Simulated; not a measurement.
# Nb2Sn2, PBE: a self-consistent calculation at fixed positions

Program: an electronic-structure code (development build), plane waves with its own PAW datasets. The cell is a known structure type with other elements put in, then strained and with its atoms displaced. It was generated, and needn't be a real material.

## Input

Lengths are in Å, energies in eV and positions fractional. Keys for the starting density, mixing and convergence are left out.

```yaml
crystal:
  lattice:
    - [0.005519, 3.522076, 0.006161]
    - [3.504347, 0.005519, -0.009723]
    - [1.771571, 1.753254, -6.065954]
  atoms:
    - { symbol: Nb, position: [0.993217, 0.995062, 0.000214] }
    - { symbol: Nb, position: [0.745848, 0.270789, 0.493089] }
    - { symbol: Sn, position: [0.504518, 0.496495, 0.996534] }
    - { symbol: Sn, position: [0.231571, 0.743245, 0.501925] }
kpoints:
  mp_grid: { grid: [5, 5, 3], shift: [0.5, 0.5, 0.0] }
magnetization:
  spin_polarized: false
scf:
  occupations: { method: fermi_dirac }
  lower_state_search: "off"
hamiltonian:
  pseudopotentials: { kind: paw }
  xc: pbe
basis:
  ecutwfc: 420
```

## Result

- Free energy: -21147.8081 eV per cell, -5286.9520 eV per atom (its zero depends on the PAW datasets)
- Energy extrapolated to zero smearing: -21147.7497 eV per cell
- Valence electrons: 54
- k-points at the start of the run: 38
- Spin: not polarised

Electrons near each atom are the smooth valence density's integral over a sphere (radii in Å: Nb 1.40, Sn 1.40). The spheres may overlap, only waves up to 11 Å⁻¹ are summed, and the values aren't ionic charges.

| Atom | Electrons |
|---|---|
| Nb 1 | 11.75 |
| Nb 2 | 11.76 |
| Sn 3 | 12.95 |
| Sn 4 | 12.95 |

Long-wave Fourier components of the smooth valence density, as its integral over the cell times exp(-iG·r), in electrons:

| h k l | d, Å | Re | Im |
|---|---|---|---|
| 0 0 1 | 6.064 | 0.01 | -0.09 |
| 1 0 0 | 3.385 | -0.45 | -0.64 |
| 1 0 1 | 3.379 | -1.70 | 1.64 |
| 0 1 1 | 3.372 | -0.33 | -1.48 |
| 0 1 0 | 3.362 | -2.69 | 1.40 |
| 0 0 2 | 3.032 | 30.5 | 0.75 |
| 1 0 -1 | 2.660 | -2.46 | 1.99 |
| 0 1 2 | 2.655 | -1.81 | 1.11 |
| 1 0 2 | 2.651 | -1.42 | -1.31 |
| 0 1 -1 | 2.641 | -0.03 | -1.33 |
| 1 1 1 | 2.488 | 0.07 | -0.17 |
| 1 -1 0 | 2.480 | 0.07 | -1.59 |
| 1 1 2 | 2.303 | 21.7 | 1.31 |
| 1 -1 -1 | 2.301 | 21.7 | 0.67 |

This state isn't known to be the ground state.
